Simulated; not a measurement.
# Ga2Cu2Pr, r2SCAN: a self-consistent calculation at fixed positions

Program: an electronic-structure code (development build), plane waves with its own PAW datasets. The cell is disordered. It was generated, and needn't be a real material.

## Input

Lengths are in Å, energies in eV and positions fractional. Keys for the starting density, mixing and convergence are left out.

```yaml
crystal:
  lattice:
    - [4.171611, 2.766497, -0.210034]
    - [-0.913374, 4.629247, -0.015286]
    - [1.720952, -1.067133, 4.741603]
  atoms:
    - { symbol: Ga, position: [0.807419, 0.911898, 0.851585] }
    - { symbol: Ga, position: [0.469143, 0.226585, 0.322676] }
    - { symbol: Cu, position: [0.449477, 0.683535, 0.720487] }
    - { symbol: Cu, position: [0.776167, 0.468687, 0.10999] }
    - { symbol: Pr, position: [0.100162, 0.87883, 0.309868] }
kpoints:
  mp_grid: { grid: [4, 5, 4], shift: [0.0, 0.5, 0.5] }
magnetization:
  spin_polarized: false
scf:
  occupations: { method: methfessel_paxton, width: 0.0107 }
  lower_state_search: standard
hamiltonian:
  pseudopotentials: { kind: paw }
  xc: r2scan
basis:
  ecutwfc: 500
```

## Result

- Free energy: -27789.5664 eV per cell, -5557.9133 eV per atom (its zero depends on the PAW datasets)
- Energy extrapolated to zero smearing: -27789.5663 eV per cell
- Valence electrons: 77
- k-points at the start of the run: 40
- Spin: not polarised

Electrons near each atom are the smooth valence density's integral over a sphere (radii in Å: Ga 1.40, Cu 1.40, Pr 1.40). The spheres may overlap, only waves up to 11 Å⁻¹ are summed, and the values aren't ionic charges.

| Atom | Electrons |
|---|---|
| Ga 1 | 12.10 |
| Ga 2 | 12.20 |
| Cu 3 | 18.39 |
| Cu 4 | 18.40 |
| Pr 5 | 10.48 |

Long-wave Fourier components of the smooth valence density, as its integral over the cell times exp(-iG·r), in electrons:

| h k l | d, Å | Re | Im |
|---|---|---|---|
| 0 0 1 | 4.798 | 8.34 | -3.52 |
| 1 0 0 | 4.478 | -13.1 | 14.3 |
| 0 1 0 | 4.092 | -6.41 | 12.3 |
| 1 1 0 | 4.009 | 13.5 | -7.14 |
| 0 1 -1 | 3.840 | 16.7 | -3.63 |
| 1 0 1 | 3.794 | 10.7 | 10.9 |
| 1 1 -1 | 3.259 | -6.06 | -13.7 |
| 1 1 1 | 2.922 | -0.57 | -2.34 |
| 1 0 -1 | 2.921 | 6.20 | 27.2 |
| 0 1 1 | 2.687 | -29.1 | 5.35 |
| 1 -1 1 | 2.661 | -37.9 | 4.69 |
| 1 -1 0 | 2.524 | 4.35 | -6.49 |
| 0 1 -2 | 2.478 | -4.56 | -34.1 |
| 2 1 0 | 2.466 | 1.32 | -2.54 |

This state isn't known to be the ground state.
